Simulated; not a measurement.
# Fe2Si4Er4, PBE +U: a self-consistent calculation at fixed positions

Program: an electronic-structure code (development build), plane waves with its own PAW datasets. The cell is strained, with displaced atoms. It was generated, and needn't be a real material.

## Input

Lengths are in Å, energies in eV and positions fractional. Keys for the starting density, mixing and convergence are left out.

```yaml
crystal:
  lattice:
    - [0.043778, 4.221266, 0.11101]
    - [5.274454, -2.055367, 0.040389]
    - [-0.628126, 1.871781, -8.250001]
  atoms:
    - { symbol: Fe, position: [0.284059, 0.927672, 0.372074], spin: 4.0 }
    - { symbol: Fe, position: [0.721031, 0.071972, 0.646154], spin: -4.0 }
    - { symbol: Si, position: [0.317953, 0.281392, 0.547057], spin: 0.0 }
    - { symbol: Si, position: [0.615621, 0.749997, 0.444813], spin: 0.0 }
    - { symbol: Si, position: [0.458089, 0.829623, 0.876565], spin: 0.0 }
    - { symbol: Si, position: [0.464041, 0.15404, 0.132536], spin: 0.0 }
    - { symbol: Er, position: [0.024015, 0.649817, 0.665377], spin: 3.0 }
    - { symbol: Er, position: [0.020278, 0.336646, 0.317946], spin: -3.0 }
    - { symbol: Er, position: [0.199323, 0.261962, 0.876911], spin: 3.0 }
    - { symbol: Er, position: [0.806972, 0.709399, 0.127003], spin: -3.0 }
kpoints:
  mp_grid: { grid: [5, 4, 2], shift: [0.5, 0.0, 0.5] }
magnetization:
  spin_polarized: true
scf:
  occupations: { method: fermi_dirac, width: 0.021 }
hamiltonian:
  pseudopotentials: { kind: paw }
  xc: pbe
  hubbard:
    projectors: all-electron-ortho-atomic
    sites:
      - { species: Er, l: f, u_eff: 6.85 }
      - { species: Fe, l: d, u_eff: 3.44 }
basis:
  ecutwfc: 420
```

## Result

- Free energy: -59849.9099 eV per cell, -5984.9910 eV per atom (its zero depends on the PAW datasets)
- Energy extrapolated to zero smearing: -59849.9053 eV per cell
- Valence electrons: 136
- k-points at the start of the run: 20
- Spin: collinear
- Total spin moment of the cell: about -0.5 μB

Electrons near each atom are the smooth valence density's integral over a sphere (radii in Å: Fe 1.40, Si 1.40, Er 1.40). The spheres may overlap, only waves up to 11 Å⁻¹ are summed, and the values aren't ionic charges. The spin moments are the program's own, from other spheres that don't overlap.

| Atom | Electrons | Spin moment, μB |
|---|---|---|
| Fe 1 | 15.94 | 2.35 |
| Fe 2 | 15.78 | -2.54 |
| Si 3 | 3.72 | -0.01 |
| Si 4 | 3.82 | -0.01 |
| Si 5 | 3.46 | 0.00 |
| Si 6 | 3.52 | -0.01 |
| Er 7 | 20.04 | 3.02 |
| Er 8 | 20.07 | -3.05 |
| Er 9 | 19.89 | 3.05 |
| Er 10 | 19.90 | -3.10 |

Long-wave Fourier components of the smooth valence density, as its integral over the cell times exp(-iG·r), in electrons:

| h k l | d, Å | Re | Im |
|---|---|---|---|
| 0 0 1 | 8.284 | -11.5 | -0.53 |
| 0 1 0 | 5.272 | 1.05 | -1.20 |
| 0 1 -1 | 4.653 | -14.8 | -4.28 |
| 0 1 1 | 4.267 | -2.69 | 0.16 |
| 0 0 2 | 4.142 | -20.5 | -1.42 |
| 1 0 0 | 3.906 | 32.9 | -6.36 |
| 1 -1 0 | 3.802 | -4.05 | 1.11 |
| 1 -1 1 | 3.778 | 30.2 | -6.43 |
| 1 0 1 | 3.758 | -0.41 | 1.70 |
| 0 1 -2 | 3.419 | -30.4 | -1.94 |
| 1 0 -1 | 3.344 | -7.51 | 3.40 |
| 1 -1 -1 | 3.204 | 36.7 | 0.89 |
| 1 -1 2 | 3.160 | -5.31 | 0.09 |
| 0 1 2 | 3.116 | 40.9 | 7.86 |

This state isn't known to be the ground state. An open f shell has many self-consistent states, and a run often ends in a higher one.
